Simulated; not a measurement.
# Ta4O10, r2SCAN: a self-consistent calculation at fixed positions

Program: an electronic-structure code (development build), plane waves with its own PAW datasets. The cell is strained, with displaced atoms. It was generated, and needn't be a real material.

## Input

Lengths are in Å, energies in eV and positions fractional. Keys for the starting density, mixing and convergence are left out.

```yaml
crystal:
  lattice:
    - [6.5153869, 2.44939457, 0.00945198]
    - [6.52795066, -2.4824892, 0.03127682]
    - [1.37237153, 0.02056341, -5.42377227]
  atoms:
    - { symbol: Ta, position: [0.38278722, 0.90295103, 0.73932616] }
    - { symbol: Ta, position: [0.1196203, 0.60659794, 0.75893819] }
    - { symbol: Ta, position: [0.62015063, 0.09372588, 0.27379619] }
    - { symbol: Ta, position: [0.87683069, 0.39909855, 0.23811286] }
    - { symbol: O, position: [0.07554328, 0.92502647, 0.73545014] }
    - { symbol: O, position: [0.88197215, 0.11806362, 0.26606722] }
    - { symbol: O, position: [0.44016418, 0.33405108, 0.01264505] }
    - { symbol: O, position: [0.65419819, 0.5673448, 0.47798365] }
    - { symbol: O, position: [0.55260674, 0.63721181, 0.99928411] }
    - { symbol: O, position: [0.34367622, 0.42139717, 0.54166465] }
    - { symbol: O, position: [0.73857574, 0.8742929, 0.61449949] }
    - { symbol: O, position: [0.11895465, 0.27453181, 0.85503389] }
    - { symbol: O, position: [0.27122257, 0.13486657, 0.36611198] }
    - { symbol: O, position: [0.86408579, 0.74244644, 0.12541465] }
kpoints:
  mp_grid: { grid: [4, 4, 4], shift: [0.5, 0.5, 0.0] }
magnetization:
  spin_polarized: false
scf:
  occupations: { method: fermi_dirac }
  lower_state_search: "off"
hamiltonian:
  pseudopotentials: { kind: paw }
  xc: r2scan
basis:
  ecutwfc: 500
```

## Result

- Free energy: -45476.2149 eV per cell, -3248.3011 eV per atom (its zero depends on the PAW datasets)
- Energy extrapolated to zero smearing: -45476.2149 eV per cell
- Valence electrons: 112
- k-points at the start of the run: 32
- Spin: not polarised

Electrons near each atom are the smooth valence density's integral over a sphere (radii in Å: Ta 1.40, O 0.95). The spheres may overlap, only waves up to 11 Å⁻¹ are summed, and the values aren't ionic charges.

| Atom | Electrons |
|---|---|
| Ta 1 | 11.70 |
| Ta 2 | 12.70 |
| Ta 3 | 12.09 |
| Ta 4 | 12.42 |
| O 5 | 5.73 |
| O 6 | 5.83 |
| O 7 | 5.87 |
| O 8 | 6.05 |
| O 9 | 5.83 |
| O 10 | 6.19 |
| O 11 | 5.82 |
| O 12 | 5.81 |
| O 13 | 5.78 |
| O 14 | 5.82 |

Long-wave Fourier components of the smooth valence density, as its integral over the cell times exp(-iG·r), in electrons:

| h k l | d, Å | Re | Im |
|---|---|---|---|
| 1 1 0 | 6.327 | -10.0 | 0.97 |
| 0 0 1 | 5.428 | -2.16 | 0.30 |
| 1 1 1 | 4.724 | -0.45 | -0.39 |
| 0 1 0 | 4.606 | -0.18 | -1.87 |
| 1 0 0 | 4.584 | -1.12 | 1.63 |
| 1 1 -1 | 3.700 | 2.47 | -1.05 |
| 1 0 1 | 3.681 | 29.1 | 1.03 |
| 0 1 1 | 3.659 | -26.2 | 0.43 |
| 0 1 -1 | 3.381 | 14.3 | 0.49 |
| 1 0 -1 | 3.347 | -22.5 | -2.16 |
| 1 2 0 | 3.217 | 0.58 | 1.69 |
| 2 1 0 | 3.194 | 2.27 | 1.51 |
| 2 2 0 | 3.164 | -27.8 | -2.81 |
| 2 2 1 | 3.077 | -2.38 | -1.73 |

This state isn't known to be the ground state.
